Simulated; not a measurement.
# Sc2Ce2B2, PBE: a self-consistent calculation at fixed positions

Program: an electronic-structure code (development build), plane waves with its own PAW datasets. The cell is a known structure type with other elements put in, at an estimated volume. It was generated, and needn't be a real material.

## Input

Lengths are in Å, energies in eV and positions fractional. Keys for the starting density, mixing and convergence are left out.

```yaml
crystal:
  lattice:
    - [0.0, 4.134572, 0.0]
    - [4.134572, 0.0, 0.0]
    - [2.067286, 2.067286, -7.59529]
  atoms:
    - { symbol: Sc, position: [0.5, 0.0, 0.0] }
    - { symbol: Sc, position: [0.0, 0.5, 0.0] }
    - { symbol: Ce, position: [0.326, 0.326, 0.348] }
    - { symbol: Ce, position: [0.674, 0.674, 0.652] }
    - { symbol: B, position: [0.124, 0.124, 0.752] }
    - { symbol: B, position: [0.876, 0.876, 0.248] }
kpoints:
  mp_grid: { grid: [5, 5, 3], shift: [0.0, 0.0, 0.5] }
magnetization:
  spin_polarized: false
scf:
  occupations: { method: methfessel_paxton, width: 0.0299 }
  lower_state_search: "off"
hamiltonian:
  pseudopotentials: { kind: paw }
  xc: pbe
basis:
  ecutwfc: 420
```

## Result

- Free energy: -17733.8788 eV per cell, -2955.6465 eV per atom (its zero depends on the PAW datasets)
- Energy extrapolated to zero smearing: -17733.8786 eV per cell
- Valence electrons: 52
- k-points at the start of the run: 24
- Spin: not polarised

Electrons near each atom are the smooth valence density's integral over a sphere (radii in Å: Sc 1.40, Ce 1.40, B 1.15). The spheres may overlap, only waves up to 11 Å⁻¹ are summed, and the values aren't ionic charges.

| Atom | Electrons |
|---|---|
| Sc 1 | 9.60 |
| Sc 2 | 9.60 |
| Ce 3 | 9.29 |
| Ce 4 | 9.29 |
| B 5 | 2.40 |
| B 6 | 2.40 |

Long-wave Fourier components of the smooth valence density, as its integral over the cell times exp(-iG·r), in electrons:

| h k l | d, Å | Re | Im |
|---|---|---|---|
| 0 0 1 | 7.595 | 8.18 | 0.00 |
| 0 1 0 | 3.989 | -3.33 | 0.00 |
| 0 1 1 | 3.989 | -3.33 | 0.00 |
| 1 0 0 | 3.989 | -3.33 | 0.00 |
| 1 0 1 | 3.989 | -3.33 | 0.00 |
| 0 0 2 | 3.798 | 6.85 | 0.00 |
| 0 1 2 | 3.203 | 7.76 | 0.00 |
| 0 1 -1 | 3.203 | 7.76 | 0.00 |
| 1 0 2 | 3.203 | 7.76 | 0.00 |
| 1 0 -1 | 3.203 | 7.76 | 0.00 |
| 1 1 1 | 2.924 | -0.97 | 0.00 |
| 1 -1 0 | 2.924 | -0.97 | 0.00 |
| 1 1 0 | 2.728 | -15.9 | 0.00 |
| 1 1 2 | 2.728 | -15.9 | 0.00 |

This state isn't known to be the ground state.
